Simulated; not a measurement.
# Pr2Fe2O2As, PBE: a self-consistent calculation at fixed positions

Program: an electronic-structure code (development build), plane waves with its own PAW datasets. The cell is a crystal's, with a point defect. It was generated, and needn't be a real material.

## Input

Lengths are in Å, energies in eV and positions fractional. Keys for the starting density, mixing and convergence are left out.

```yaml
crystal:
  lattice:
    - [3.978934, -0.195705, -0.093879]
    - [-0.195705, 4.122114, -0.12798]
    - [-0.202481, -0.276033, 8.292646]
  atoms:
    - { symbol: Pr, position: [0.253763, 0.376672, 0.154807] }
    - { symbol: Pr, position: [0.74056, 0.68834, 0.860267] }
    - { symbol: Fe, position: [0.781548, 0.285043, 0.534907] }
    - { symbol: Fe, position: [0.297953, 0.725065, 0.483397] }
    - { symbol: O, position: [0.733738, 0.273275, 0.012104] }
    - { symbol: O, position: [0.219381, 0.81068, 0.025513] }
    - { symbol: As, position: [0.815768, 0.849115, 0.36442] }
kpoints:
  mp_grid: { grid: [5, 5, 2], shift: [0.0, 0.5, 0.0] }
magnetization:
  spin_polarized: false
scf:
  occupations: { method: fermi_dirac }
  lower_state_search: "off"
hamiltonian:
  pseudopotentials: { kind: paw }
  xc: pbe
basis:
  ecutwfc: 420
```

## Result

- Free energy: -28823.8484 eV per cell, -4117.6926 eV per atom (its zero depends on the PAW datasets)
- Energy extrapolated to zero smearing: -28823.3499 eV per cell
- Valence electrons: 85
- k-points at the start of the run: 26
- Spin: not polarised

Electrons near each atom are the smooth valence density's integral over a sphere (radii in Å: Pr 1.40, Fe 1.40, O 0.95, As 1.40). The spheres may overlap, only waves up to 11 Å⁻¹ are summed, and the values aren't ionic charges.

| Atom | Electrons |
|---|---|
| Pr 1 | 10.55 |
| Pr 2 | 10.47 |
| Fe 3 | 15.43 |
| Fe 4 | 15.65 |
| O 5 | 5.68 |
| O 6 | 5.68 |
| As 7 | 14.42 |

Long-wave Fourier components of the smooth valence density, as its integral over the cell times exp(-iG·r), in electrons:

| h k l | d, Å | Re | Im |
|---|---|---|---|
| 0 0 1 | 8.272 | -14.2 | -10.9 |
| 0 0 2 | 4.136 | 29.1 | 6.86 |
| 0 1 0 | 4.100 | -5.55 | 11.3 |
| 1 0 0 | 3.961 | 3.23 | 11.0 |
| 0 1 -1 | 3.777 | -5.30 | -1.95 |
| 1 0 -1 | 3.648 | 6.36 | -3.39 |
| 0 1 1 | 3.578 | -0.85 | -8.68 |
| 1 0 1 | 3.502 | -9.11 | -8.74 |
| 0 1 -2 | 3.016 | 21.4 | -7.84 |
| 1 -1 0 | 3.001 | -10.7 | 5.45 |
| 1 0 -2 | 2.939 | 11.9 | -2.39 |
| 1 -1 1 | 2.830 | 17.7 | -15.2 |
| 0 1 2 | 2.818 | -23.9 | 7.18 |
| 1 -1 -1 | 2.812 | 5.79 | -1.63 |

This state isn't known to be the ground state.
